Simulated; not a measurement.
# IrMn3N, PBE: a self-consistent calculation at fixed positions

Program: an electronic-structure code (development build), plane waves with its own PAW datasets. The cell is disordered. It was generated, and needn't be a real material.

## Input

Lengths are in Å, energies in eV and positions fractional. Keys for the starting density, mixing and convergence are left out.

```yaml
crystal:
  lattice:
    - [3.520548, 0.737779, 0.421566]
    - [0.536341, 3.532338, -0.508122]
    - [0.005541, 0.315754, 5.431466]
  atoms:
    - { symbol: Ir, position: [0.208298, 0.4973, 0.306477] }
    - { symbol: Mn, position: [0.852372, 0.113721, 0.054285] }
    - { symbol: Mn, position: [0.783014, 0.151319, 0.518883] }
    - { symbol: Mn, position: [0.513159, 0.732254, 0.830358] }
    - { symbol: "N", position: [0.185434, 0.326773, 0.796179] }
kpoints:
  mp_grid: { grid: [5, 5, 4], shift: [0.0, 0.0, 0.5] }
magnetization:
  spin_polarized: false
scf:
  occupations: { method: fermi_dirac }
  lower_state_search: "off"
hamiltonian:
  pseudopotentials: { kind: paw }
  xc: pbe
basis:
  ecutwfc: 420
```

## Result

- Free energy: -24011.6586 eV per cell, -4802.3317 eV per atom (its zero depends on the PAW datasets)
- Energy extrapolated to zero smearing: -24011.5037 eV per cell
- Valence electrons: 67
- k-points at the start of the run: 50
- Spin: not polarised

Electrons near each atom are the smooth valence density's integral over a sphere (radii in Å: Ir 1.40, Mn 1.40, N 1.02). The spheres may overlap, only waves up to 11 Å⁻¹ are summed, and the values aren't ionic charges.

| Atom | Electrons |
|---|---|
| Ir 1 | 15.92 |
| Mn 2 | 14.83 |
| Mn 3 | 14.76 |
| Mn 4 | 14.67 |
| N 5 | 4.62 |

Long-wave Fourier components of the smooth valence density, as its integral over the cell times exp(-iG·r), in electrons:

| h k l | d, Å | Re | Im |
|---|---|---|---|
| 0 0 1 | 5.346 | 2.02 | -0.48 |
| 0 1 0 | 3.379 | 0.91 | -8.62 |
| 1 0 0 | 3.374 | 2.15 | 6.73 |
| 1 0 1 | 3.095 | -7.24 | -11.7 |
| 0 1 -1 | 3.047 | 11.7 | 1.28 |
| 1 1 0 | 2.944 | 13.8 | 5.60 |
| 0 1 1 | 2.697 | -3.78 | 9.99 |
| 0 0 2 | 2.673 | 2.58 | 7.18 |
| 1 0 -1 | 2.661 | 2.84 | 11.4 |
| 1 1 1 | 2.610 | 16.1 | -11.6 |
| 1 1 -1 | 2.549 | -15.3 | -6.60 |
| 1 0 2 | 2.288 | 19.3 | 11.0 |
| 0 1 -2 | 2.248 | 27.1 | -2.41 |
| 1 -1 0 | 2.061 | -4.40 | 28.3 |

This state isn't known to be the ground state.
